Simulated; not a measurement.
# Fe2O6Sr2, PBEsol: a self-consistent calculation at fixed positions

Program: an electronic-structure code (development build), plane waves with its own PAW datasets. The cell is a known structure type with other elements put in, at an estimated volume. It was generated, and needn't be a real material.

## Input

Lengths are in Å, energies in eV and positions fractional. Keys for the starting density, mixing and convergence are left out.

```yaml
crystal:
  lattice:
    - [3.84358204, 0.0, 0.0]
    - [0.0, 3.84358204, 0.0]
    - [0.0, 0.0, 7.68716407]
  atoms:
    - { symbol: Fe, position: [0.0, 0.0, 0.0], spin: 4.0 }
    - { symbol: Fe, position: [0.0, 0.0, 0.5], spin: 4.0 }
    - { symbol: O, position: [0.5, 0.0, 0.0] }
    - { symbol: O, position: [0.5, 0.0, 0.5] }
    - { symbol: O, position: [0.0, 0.5, 0.0] }
    - { symbol: O, position: [0.0, 0.5, 0.5] }
    - { symbol: O, position: [0.0, 0.0, 0.25] }
    - { symbol: O, position: [0.0, 0.0, 0.75] }
    - { symbol: Sr, position: [0.5, 0.5, 0.25] }
    - { symbol: Sr, position: [0.5, 0.5, 0.75] }
kpoints:
  mp_grid: { grid: [5, 5, 3], shift: [0.5, 0.5, 0.0] }
magnetization:
  spin_polarized: true
scf:
  occupations: { method: fermi_dirac }
hamiltonian:
  pseudopotentials: { kind: paw }
  xc: pbesol
basis:
  ecutwfc: 420
```

## Result

- Free energy: -19252.7593 eV per cell, -1925.2759 eV per atom (its zero depends on the PAW datasets)
- Energy extrapolated to zero smearing: -19252.7215 eV per cell
- Valence electrons: 88
- k-points at the start of the run: 12
- Spin: collinear
- Total spin moment of the cell: about 7.1 μB

Electrons near each atom are the smooth valence density's integral over a sphere (radii in Å: Fe 1.40, O 0.95, Sr 1.40). The spheres may overlap, only waves up to 11 Å⁻¹ are summed, and the values aren't ionic charges. The spin moments are the program's own, from other spheres that don't overlap.

| Atom | Electrons | Spin moment, μB |
|---|---|---|
| Fe 1 | 16.69 | 2.71 |
| Fe 2 | 16.69 | 2.71 |
| O 3 | 5.65 | 0.17 |
| O 4 | 5.65 | 0.17 |
| O 5 | 5.65 | 0.17 |
| O 6 | 5.65 | 0.17 |
| O 7 | 5.65 | 0.16 |
| O 8 | 5.65 | 0.16 |
| Sr 9 | 8.06 | 0.01 |
| Sr 10 | 8.06 | 0.01 |

Long-wave Fourier components of the smooth valence density, as its integral over the cell times exp(-iG·r), in electrons:

| h k l | d, Å | Re | Im |
|---|---|---|---|
| 0 1 0 | 3.844 | 23.3 | 0.00 |
| 1 0 0 | 3.844 | 23.3 | 0.00 |
| 0 0 2 | 3.844 | 23.3 | 0.00 |
| 1 1 0 | 2.718 | 20.9 | 0.00 |
| 1 -1 0 | 2.718 | 20.9 | 0.00 |
| 0 1 2 | 2.718 | 20.9 | 0.00 |
| 0 1 -2 | 2.718 | 20.9 | 0.00 |
| 1 0 2 | 2.718 | 20.9 | 0.00 |
| 1 0 -2 | 2.718 | 20.9 | 0.00 |
| 1 1 2 | 2.219 | -8.11 | 0.00 |
| 1 1 -2 | 2.219 | -8.11 | 0.00 |
| 1 -1 2 | 2.219 | -8.11 | 0.00 |
| 1 -1 -2 | 2.219 | -8.11 | 0.00 |
| 0 2 0 | 1.922 | 37.0 | 0.00 |

This state isn't known to be the ground state.
